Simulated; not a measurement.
# Mn4Ir4, PBE: a self-consistent calculation at fixed positions

Program: an electronic-structure code (development build), plane waves with its own PAW datasets. The cell is strained, with displaced atoms. It was generated, and needn't be a real material.

## Input

Lengths are in Å, energies in eV and positions fractional. Keys for the starting density, mixing and convergence are left out.

```yaml
crystal:
  lattice:
    - [3.887956, 0.006097, 0.006639]
    - [0.012371, 3.896468, 3.680042]
    - [0.000176, -3.894078, 3.677513]
  atoms:
    - { symbol: Mn, position: [0.989716, 0.511483, 0.0114] }
    - { symbol: Mn, position: [0.985725, 0.010731, 0.510506] }
    - { symbol: Mn, position: [0.523578, 0.222283, 0.27281] }
    - { symbol: Mn, position: [0.489668, 0.745887, 0.75486] }
    - { symbol: Ir, position: [0.985255, 0.998505, 0.005329] }
    - { symbol: Ir, position: [0.008529, 0.498708, 0.470601] }
    - { symbol: Ir, position: [0.514839, 0.754457, 0.283685] }
    - { symbol: Ir, position: [0.507156, 0.238335, 0.747527] }
kpoints:
  mp_grid: { grid: [5, 4, 4], shift: [0.0, 0.5, 0.5] }
magnetization:
  spin_polarized: false
scf:
  occupations: { method: fermi_dirac }
  lower_state_search: "off"
hamiltonian:
  pseudopotentials: { kind: paw }
  xc: pbe
basis:
  ecutwfc: 420
```

## Result

- Free energy: -63336.3851 eV per cell, -7917.0481 eV per atom (its zero depends on the PAW datasets)
- Energy extrapolated to zero smearing: -63336.1706 eV per cell
- Valence electrons: 128
- k-points at the start of the run: 40
- Spin: not polarised

Electrons near each atom are the smooth valence density's integral over a sphere (radii in Å: Mn 1.40, Ir 1.40). The spheres may overlap, only waves up to 11 Å⁻¹ are summed, and the values aren't ionic charges.

| Atom | Electrons |
|---|---|
| Mn 1 | 14.67 |
| Mn 2 | 14.88 |
| Mn 3 | 14.87 |
| Mn 4 | 14.69 |
| Ir 5 | 16.03 |
| Ir 6 | 16.10 |
| Ir 7 | 16.13 |
| Ir 8 | 16.02 |

Long-wave Fourier components of the smooth valence density, as its integral over the cell times exp(-iG·r), in electrons:

| h k l | d, Å | Re | Im |
|---|---|---|---|
| 0 1 0 | 5.351 | 3.40 | 0.30 |
| 0 0 1 | 5.347 | -4.46 | -2.71 |
| 0 1 -1 | 3.895 | -0.59 | -0.13 |
| 1 0 0 | 3.888 | 0.08 | 5.01 |
| 0 1 1 | 3.679 | 0.13 | 3.15 |
| 1 1 0 | 3.152 | -0.90 | 1.98 |
| 1 0 1 | 3.145 | 6.35 | -2.01 |
| 1 0 -1 | 3.144 | 1.03 | 3.57 |
| 1 -1 0 | 3.138 | -4.41 | 2.32 |
| 1 1 -1 | 2.756 | -3.13 | -4.29 |
| 1 -1 1 | 2.748 | -2.44 | 0.96 |
| 1 1 1 | 2.677 | 0.35 | 4.96 |
| 0 2 0 | 2.675 | 0.51 | -6.99 |
| 0 0 2 | 2.674 | 0.40 | 6.59 |

This state isn't known to be the ground state.
